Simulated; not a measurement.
# Pt6V2, r2SCAN: a self-consistent calculation at fixed positions

Program: an electronic-structure code (development build), plane waves with its own PAW datasets. The cell is strained, with displaced atoms. It was generated, and needn't be a real material.

## Input

Lengths are in Å, energies in eV and positions fractional. Keys for the starting density, mixing and convergence are left out.

```yaml
crystal:
  lattice:
    - [-1.942609, 1.942753, 3.944156]
    - [3.885094, -0.000141, 9.0e-06]
    - [1.942327, 5.828607, -3.944466]
  atoms:
    - { symbol: Pt, position: [0.128478, 0.235037, 0.615448] }
    - { symbol: Pt, position: [0.623686, 0.23689, 0.125652] }
    - { symbol: Pt, position: [0.37768, 0.744132, 0.874381] }
    - { symbol: Pt, position: [0.871742, 0.758489, 0.374312] }
    - { symbol: Pt, position: [0.24977, 0.519187, 0.23826] }
    - { symbol: Pt, position: [0.753133, 0.494095, 0.757037] }
    - { symbol: V, position: [0.993492, 0.009636, 0.992101] }
    - { symbol: V, position: [0.495888, 0.99293, 0.498368] }
kpoints:
  mp_grid: { grid: [4, 5, 3], shift: [0.0, 0.5, 0.0] }
magnetization:
  spin_polarized: true
  magnetic_field: -62.15
scf:
  occupations: { method: fermi_dirac, width: 0.0351 }
hamiltonian:
  pseudopotentials: { kind: paw }
  xc: r2scan
basis:
  ecutwfc: 500
```

## Result

- Free energy: -81058.7924 eV per cell, -10132.3491 eV per atom (its zero depends on the PAW datasets)
- Energy extrapolated to zero smearing: -81058.7791 eV per cell
- Valence electrons: 134
- k-points at the start of the run: 31
- Spin: collinear
- Total spin moment of the cell: about -2.3 μB

Electrons near each atom are the smooth valence density's integral over a sphere (radii in Å: Pt 1.40, V 1.40). The spheres may overlap, only waves up to 11 Å⁻¹ are summed, and the values aren't ionic charges. The spin moments are the program's own, from other spheres that don't overlap.

| Atom | Electrons | Spin moment, μB |
|---|---|---|
| Pt 1 | 17.16 | 0.10 |
| Pt 2 | 17.20 | 0.10 |
| Pt 3 | 17.19 | 0.09 |
| Pt 4 | 17.16 | 0.10 |
| Pt 5 | 17.19 | 0.12 |
| Pt 6 | 17.18 | 0.12 |
| V 7 | 12.19 | -1.24 |
| V 8 | 12.15 | -1.37 |

Long-wave Fourier components of the smooth valence density, as its integral over the cell times exp(-iG·r), in electrons:

| h k l | d, Å | Re | Im |
|---|---|---|---|
| 0 0 1 | 6.972 | 1.19 | -0.27 |
| 1 0 0 | 4.355 | -0.37 | 0.22 |
| 1 0 -1 | 3.944 | -7.00 | 0.42 |
| 0 0 2 | 3.486 | -4.96 | 0.47 |
| 1 0 1 | 3.486 | -6.63 | 1.03 |
| 0 1 0 | 3.485 | -3.83 | 0.95 |
| 1 -1 -1 | 3.485 | -9.43 | -0.06 |
| 1 -1 0 | 3.394 | -0.81 | 1.73 |
| 0 1 1 | 3.394 | -0.99 | -0.81 |
| 1 0 -2 | 2.924 | 3.66 | -1.59 |
| 0 1 -1 | 2.899 | -3.24 | 0.09 |
| 1 -1 -2 | 2.899 | 1.80 | 0.46 |
| 1 -1 1 | 2.748 | -4.64 | 3.10 |
| 0 1 2 | 2.747 | -4.14 | -2.29 |

This state isn't known to be the ground state.
